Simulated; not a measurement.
# Tm2S4Rb2, PBE: a self-consistent calculation at fixed positions

Program: an electronic-structure code (development build), plane waves with its own PAW datasets. The cell matches entry 4030788 of the Crystallography Open Database, at 1.032 times its volume per atom.

## Input

Lengths are in Å, energies in eV and positions fractional. Keys for the starting density, mixing and convergence are left out.

```yaml
crystal:
  lattice:
    - [0.0, 2.34512299, 15.38398014]
    - [-2.03094316, -1.1725716, 15.38398014]
    - [2.03094316, -1.1725716, 15.38398014]
  atoms:
    - { symbol: Tm, position: [0.25, 0.25, 0.25] }
    - { symbol: Tm, position: [0.75, 0.75, 0.75] }
    - { symbol: S, position: [0.11525, 0.11525, 0.11525] }
    - { symbol: S, position: [0.61525, 0.61525, 0.61525] }
    - { symbol: S, position: [0.38475, 0.38475, 0.38475] }
    - { symbol: S, position: [0.88475, 0.88475, 0.88475] }
    - { symbol: Rb, position: [0.0, 0.0, 0.0] }
    - { symbol: Rb, position: [0.5, 0.5, 0.5] }
kpoints:
  mp_grid: { grid: [5, 5, 5], shift: [0.5, 0.5, 0.5] }
magnetization:
  spin_polarized: true
scf:
  occupations: { method: fermi_dirac }
hamiltonian:
  pseudopotentials: { kind: paw }
  xc: pbe
basis:
  ecutwfc: 420
```

## Result

- Free energy: -35979.5720 eV per cell, -4497.4465 eV per atom (its zero depends on the PAW datasets)
- Energy extrapolated to zero smearing: -35979.3780 eV per cell
- Valence electrons: 88
- k-points at the start of the run: 63 (the crystal's symmetry wasn't imposed)
- Spin: collinear
- Total spin moment of the cell: about 3.9 μB

Electrons near each atom are the smooth valence density's integral over a sphere (radii in Å: Tm 1.40, S 1.32, Rb 1.40). The spheres may overlap, only waves up to 11 Å⁻¹ are summed, and the values aren't ionic charges. The spin moments are the program's own, from other spheres that don't overlap.

| Atom | Electrons | Spin moment, μB |
|---|---|---|
| Tm 1 | 20.72 | 1.68 |
| Tm 2 | 20.72 | 1.68 |
| S 3 | 5.33 | 0.09 |
| S 4 | 5.33 | 0.09 |
| S 5 | 5.33 | 0.09 |
| S 6 | 5.33 | 0.09 |
| Rb 7 | 7.48 | 0.00 |
| Rb 8 | 7.48 | 0.00 |

Long-wave Fourier components of the smooth valence density, as its integral over the cell times exp(-iG·r), in electrons:

| h k l | d, Å | Re | Im |
|---|---|---|---|
| 2 2 2 | 7.692 | -34.9 | 0.00 |
| 4 4 4 | 3.846 | 34.8 | 0.00 |
| 1 1 0 | 3.478 | -22.2 | 0.00 |
| 1 0 1 | 3.478 | -22.2 | 0.00 |
| 0 1 1 | 3.478 | -22.2 | 0.00 |
| 1 2 1 | 3.365 | 30.3 | 0.00 |
| 1 1 2 | 3.365 | 30.3 | 0.00 |
| 2 1 1 | 3.365 | 30.3 | 0.00 |
| 3 3 2 | 3.003 | 49.3 | 0.00 |
| 3 2 3 | 3.003 | 49.3 | 0.00 |
| 2 3 3 | 3.003 | 49.3 | 0.00 |
| 3 4 3 | 2.798 | -17.1 | 0.00 |
| 3 3 4 | 2.798 | -17.1 | 0.00 |
| 4 3 3 | 2.798 | -17.1 | 0.00 |

This state isn't known to be the ground state. An open f shell has many self-consistent states, and a run often ends in a higher one.
